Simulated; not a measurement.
# Pb2V4Gd4, PBE: a self-consistent calculation at fixed positions

Program: an electronic-structure code (development build), plane waves with its own PAW datasets. The cell is a known structure type with other elements put in, at an estimated volume. It was generated, and needn't be a real material.

## Input

Lengths are in Å, energies in eV and positions fractional. Keys for the starting density, mixing and convergence are left out.

```yaml
crystal:
  lattice:
    - [7.74508747, 0.0, 0.0]
    - [0.0, 7.74508747, 0.0]
    - [0.0, 0.0, 3.7026229]
  atoms:
    - { symbol: Pb, position: [0.0, 0.0, 0.0] }
    - { symbol: Pb, position: [0.5, 0.5, 0.0] }
    - { symbol: V, position: [0.3762, 0.8762, 0.0] }
    - { symbol: V, position: [0.1238, 0.3762, 0.0] }
    - { symbol: V, position: [0.6238, 0.1238, 0.0] }
    - { symbol: V, position: [0.8762, 0.6238, 0.0] }
    - { symbol: Gd, position: [0.1746, 0.6746, 0.5] }
    - { symbol: Gd, position: [0.3254, 0.1746, 0.5] }
    - { symbol: Gd, position: [0.8254, 0.3254, 0.5] }
    - { symbol: Gd, position: [0.6746, 0.8254, 0.5] }
kpoints:
  mp_grid: { grid: [3, 3, 5], shift: [0.0, 0.0, 0.5] }
magnetization:
  spin_polarized: true
scf:
  occupations: { method: gaussian, width: 0.0113 }
hamiltonian:
  pseudopotentials: { kind: paw }
  xc: pbe
basis:
  ecutwfc: 420
```

## Result

- Free energy: -72789.1631 eV per cell, -7278.9163 eV per atom (its zero depends on the PAW datasets)
- Energy extrapolated to zero smearing: -72789.1624 eV per cell
- Valence electrons: 152
- k-points at the start of the run: 23 (the crystal's symmetry wasn't imposed)
- Spin: collinear
- Total spin moment of the cell: about 0.0 μB

Electrons near each atom are the smooth valence density's integral over a sphere (radii in Å: Pb 1.40, V 1.40, Gd 1.40). The spheres may overlap, only waves up to 11 Å⁻¹ are summed, and the values aren't ionic charges. The spin moments are the program's own, from other spheres that don't overlap.

| Atom | Electrons | Spin moment, μB |
|---|---|---|
| Pb 1 | 12.16 | 0.00 |
| Pb 2 | 12.16 | 0.00 |
| V 3 | 12.12 | 2.00 |
| V 4 | 12.12 | 2.00 |
| V 5 | 12.12 | -2.00 |
| V 6 | 12.12 | -2.00 |
| Gd 7 | 15.91 | -6.92 |
| Gd 8 | 15.91 | -6.92 |
| Gd 9 | 15.91 | 6.92 |
| Gd 10 | 15.91 | 6.92 |

Long-wave Fourier components of the smooth valence density, as its integral over the cell times exp(-iG·r), in electrons:

| h k l | d, Å | Re | Im |
|---|---|---|---|
| 1 1 0 | 5.477 | -12.6 | 0.00 |
| 1 -1 0 | 5.477 | -12.6 | 0.00 |
| 0 2 0 | 3.873 | -9.83 | 0.00 |
| 2 0 0 | 3.873 | -9.89 | 0.00 |
| 0 0 1 | 3.703 | 7.37 | 0.00 |
| 1 2 0 | 3.464 | -7.97 | 0.00 |
| 1 -2 0 | 3.464 | 7.97 | 0.00 |
| 2 1 0 | 3.464 | 7.93 | 0.00 |
| 2 -1 0 | 3.464 | -7.93 | 0.00 |
| 1 1 1 | 3.067 | 6.97 | 0.00 |
| 1 1 -1 | 3.067 | 6.97 | 0.00 |
| 1 -1 1 | 3.067 | 6.97 | 0.00 |
| 1 -1 -1 | 3.067 | 6.97 | 0.00 |
| 2 2 0 | 2.738 | 26.8 | 0.00 |

This state isn't known to be the ground state.
